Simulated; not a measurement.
# Ca2Mn2Bi4, a composed functional: a self-consistent calculation at fixed positions

Program: an electronic-structure code (development build), plane waves with its own PAW datasets. The cell is strained, with displaced atoms. It was generated, and needn't be a real material.

## Input

Lengths are in Å, energies in eV and positions fractional. Keys for the starting density, mixing and convergence are left out.

```yaml
crystal:
  lattice:
    - [4.516055, 0.013507, -0.063159]
    - [0.013507, 4.662959, -0.072094]
    - [-0.155512, -0.177512, 11.183214]
  atoms:
    - { symbol: Ca, position: [0.990603, 0.481527, 0.702762] }
    - { symbol: Ca, position: [0.46639, 0.029237, 0.291422] }
    - { symbol: Mn, position: [0.986089, 0.017902, 0.010887] }
    - { symbol: Mn, position: [0.510317, 0.523938, 0.985764] }
    - { symbol: Bi, position: [0.97703, 0.968057, 0.520055] }
    - { symbol: Bi, position: [0.539326, 0.51892, 0.519603] }
    - { symbol: Bi, position: [0.007554, 0.520615, 0.147193] }
    - { symbol: Bi, position: [0.515436, 0.009623, 0.856694] }
kpoints:
  mp_grid: { grid: [4, 4, 2], shift: [0.0, 0.0, 0.5] }
magnetization:
  spin_polarized: false
scf:
  occupations: { method: fermi_dirac, width: 0.0335 }
  lower_state_search: "off"
hamiltonian:
  pseudopotentials: { kind: paw }
  xc: { exchange: b88, correlation: pbe }
basis:
  ecutwfc: 420
```

## Result

- Free energy: -61217.1806 eV per cell, -7652.1476 eV per atom (its zero depends on the PAW datasets)
- Energy extrapolated to zero smearing: -61217.1434 eV per cell
- Valence electrons: 110
- k-points at the start of the run: 16
- Spin: not polarised

Electrons near each atom are the smooth valence density's integral over a sphere (radii in Å: Ca 1.40, Mn 1.40, Bi 1.40). The spheres may overlap, only waves up to 11 Å⁻¹ are summed, and the values aren't ionic charges.

| Atom | Electrons |
|---|---|
| Ca 1 | 8.48 |
| Ca 2 | 8.31 |
| Mn 3 | 14.14 |
| Mn 4 | 14.12 |
| Bi 5 | 12.96 |
| Bi 6 | 12.98 |
| Bi 7 | 12.92 |
| Bi 8 | 12.94 |

Long-wave Fourier components of the smooth valence density, as its integral over the cell times exp(-iG·r), in electrons:

| h k l | d, Å | Re | Im |
|---|---|---|---|
| 0 0 1 | 11.176 | 13.0 | 3.55 |
| 0 0 2 | 5.588 | 30.3 | -5.83 |
| 0 1 0 | 4.661 | -0.16 | 2.61 |
| 1 0 0 | 4.515 | 0.46 | 5.65 |
| 0 1 -1 | 4.351 | 0.32 | -3.42 |
| 0 1 1 | 4.255 | 1.26 | -0.45 |
| 1 0 -1 | 4.227 | 2.85 | 3.64 |
| 1 0 1 | 4.146 | -4.23 | -6.78 |
| 0 0 3 | 3.725 | -3.28 | 8.85 |
| 0 1 -2 | 3.636 | -1.91 | -16.6 |
| 1 0 -2 | 3.560 | -0.60 | 34.3 |
| 0 1 2 | 3.526 | 2.36 | 25.4 |
| 1 0 2 | 3.465 | 0.37 | -21.8 |
| 1 1 0 | 3.251 | 9.03 | -1.12 |

This state isn't known to be the ground state.
